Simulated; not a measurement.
# LaIn, PBE with spin-orbit coupling: a self-consistent calculation at fixed positions

Program: an electronic-structure code (development build), plane waves with its own PAW datasets. The cell is a known structure type with other elements put in, then strained and with its atoms displaced. It was generated, and needn't be a real material.

## Input

Lengths are in Å, energies in eV and positions fractional. Keys for the starting density, mixing and convergence are left out.

```yaml
crystal:
  lattice:
    - [0.148023, 3.077149, 3.244892]
    - [3.191642, 0.100429, 3.292485]
    - [3.251937, 3.185037, 0.040135]
  atoms:
    - { symbol: La, position: [0.536376, 0.545734, 0.480567] }
    - { symbol: In, position: [0.060149, 0.846928, 0.03521] }
kpoints:
  mp_grid: { grid: [5, 5, 5], shift: [0.5, 0.0, 0.5] }
magnetization:
  noncollinear: true
  spin_orbit: true
scf:
  occupations: { method: methfessel_paxton, width: 0.2546 }
hamiltonian:
  pseudopotentials: { kind: paw_fr }
  xc: pbe
basis:
  ecutwfc: 420
```

## Result

- Free energy: -11854.1897 eV per cell, -5927.0949 eV per atom (its zero depends on the PAW datasets)
- Energy extrapolated to zero smearing: -11854.1912 eV per cell
- Valence electrons: 24
- k-points at the start of the run: 63
- Spin: spinor wavefunctions, with every site's spin moment under 0.01 μB

Electrons near each atom are the smooth valence density's integral over a sphere (radii in Å: La 1.40, In 1.40). The spheres may overlap, only waves up to 11 Å⁻¹ are summed, and the values aren't ionic charges.

| Atom | Electrons |
|---|---|
| La 1 | 8.34 |
| In 2 | 11.73 |

Long-wave Fourier components of the smooth valence density, as its integral over the cell times exp(-iG·r), in electrons:

| h k l | d, Å | Re | Im |
|---|---|---|---|
| 1 1 1 | 3.757 | 3.30 | 5.31 |
| 0 0 1 | 3.697 | 3.31 | -2.60 |
| 0 1 0 | 3.595 | -0.04 | 8.70 |
| 1 0 0 | 3.525 | 3.06 | -2.01 |
| 1 1 0 | 3.248 | 10.6 | 2.31 |
| 0 1 1 | 3.142 | 9.93 | 4.64 |
| 1 0 1 | 3.076 | 10.4 | -4.78 |
| 1 2 1 | 2.290 | 3.09 | 4.00 |
| 1 1 2 | 2.275 | 7.63 | 0.18 |
| 0 1 -1 | 2.237 | 3.99 | 4.18 |
| 2 1 1 | 2.229 | 7.12 | -1.31 |
| 1 0 -1 | 2.228 | 7.33 | -1.57 |
| 1 -1 0 | 2.128 | 3.00 | -4.87 |
| 2 2 1 | 1.968 | 1.83 | 4.80 |

This state isn't known to be the ground state.
